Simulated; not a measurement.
# Si4Tb4, a composed functional: a self-consistent calculation at fixed positions

Program: an electronic-structure code (development build), plane waves with its own PAW datasets. The cell is a known structure type with other elements put in, then strained and with its atoms displaced. It was generated, and needn't be a real material.

## Input

Lengths are in Å, energies in eV and positions fractional. Keys for the starting density, mixing and convergence are left out.

```yaml
crystal:
  lattice:
    - [7.835528, 0.03832, -0.006046]
    - [0.018851, 3.868012, -0.014385]
    - [-0.004393, -0.021246, 5.693228]
  atoms:
    - { symbol: Si, position: [0.999979, 0.262276, 0.616438] }
    - { symbol: Si, position: [0.438521, 0.700624, 0.137308] }
    - { symbol: Si, position: [0.576897, 0.216385, 0.914007] }
    - { symbol: Si, position: [0.973549, 0.811949, 0.426861] }
    - { symbol: Tb, position: [0.157074, 0.259938, 0.113532] }
    - { symbol: Tb, position: [0.300605, 0.751309, 0.622352] }
    - { symbol: Tb, position: [0.705956, 0.268903, 0.362562] }
    - { symbol: Tb, position: [0.81544, 0.722614, 0.893914] }
kpoints:
  mp_grid: { grid: [3, 5, 3], shift: [0.0, 0.5, 0.0] }
magnetization:
  spin_polarized: false
scf:
  occupations: { method: fermi_dirac }
  lower_state_search: standard
hamiltonian:
  pseudopotentials: { kind: paw }
  xc: { exchange: r2scan, correlation: pbesol }
basis:
  ecutwfc: 500
```

## Result

- Free energy: -42420.6615 eV per cell, -5302.5827 eV per atom (its zero depends on the PAW datasets)
- Energy extrapolated to zero smearing: -42420.4524 eV per cell
- Valence electrons: 92
- k-points at the start of the run: 23
- Spin: not polarised

Electrons near each atom are the smooth valence density's integral over a sphere (radii in Å: Si 1.40, Tb 1.40). The spheres may overlap, only waves up to 11 Å⁻¹ are summed, and the values aren't ionic charges.

| Atom | Electrons |
|---|---|
| Si 1 | 3.94 |
| Si 2 | 3.42 |
| Si 3 | 3.51 |
| Si 4 | 3.95 |
| Tb 5 | 16.84 |
| Tb 6 | 16.80 |
| Tb 7 | 16.93 |
| Tb 8 | 16.97 |

Long-wave Fourier components of the smooth valence density, as its integral over the cell times exp(-iG·r), in electrons:

| h k l | d, Å | Re | Im |
|---|---|---|---|
| 1 0 0 | 7.835 | 6.98 | 2.53 |
| 0 0 1 | 5.693 | 2.38 | -1.69 |
| 1 0 -1 | 4.609 | 6.57 | 2.85 |
| 1 0 1 | 4.602 | 12.7 | 1.59 |
| 2 0 0 | 3.918 | -31.3 | -1.25 |
| 0 1 0 | 3.868 | -4.28 | -0.29 |
| 1 1 0 | 3.482 | 3.14 | -5.09 |
| 1 -1 0 | 3.455 | -3.55 | 0.30 |
| 2 0 -1 | 3.230 | 24.0 | -2.35 |
| 2 0 1 | 3.225 | -18.6 | -4.19 |
| 0 1 -1 | 3.210 | 28.0 | -1.61 |
| 0 1 1 | 3.188 | -31.4 | -0.59 |
| 1 1 -1 | 2.980 | -29.5 | 1.60 |
| 1 -1 1 | 2.961 | 30.7 | 0.34 |

This state isn't known to be the ground state.
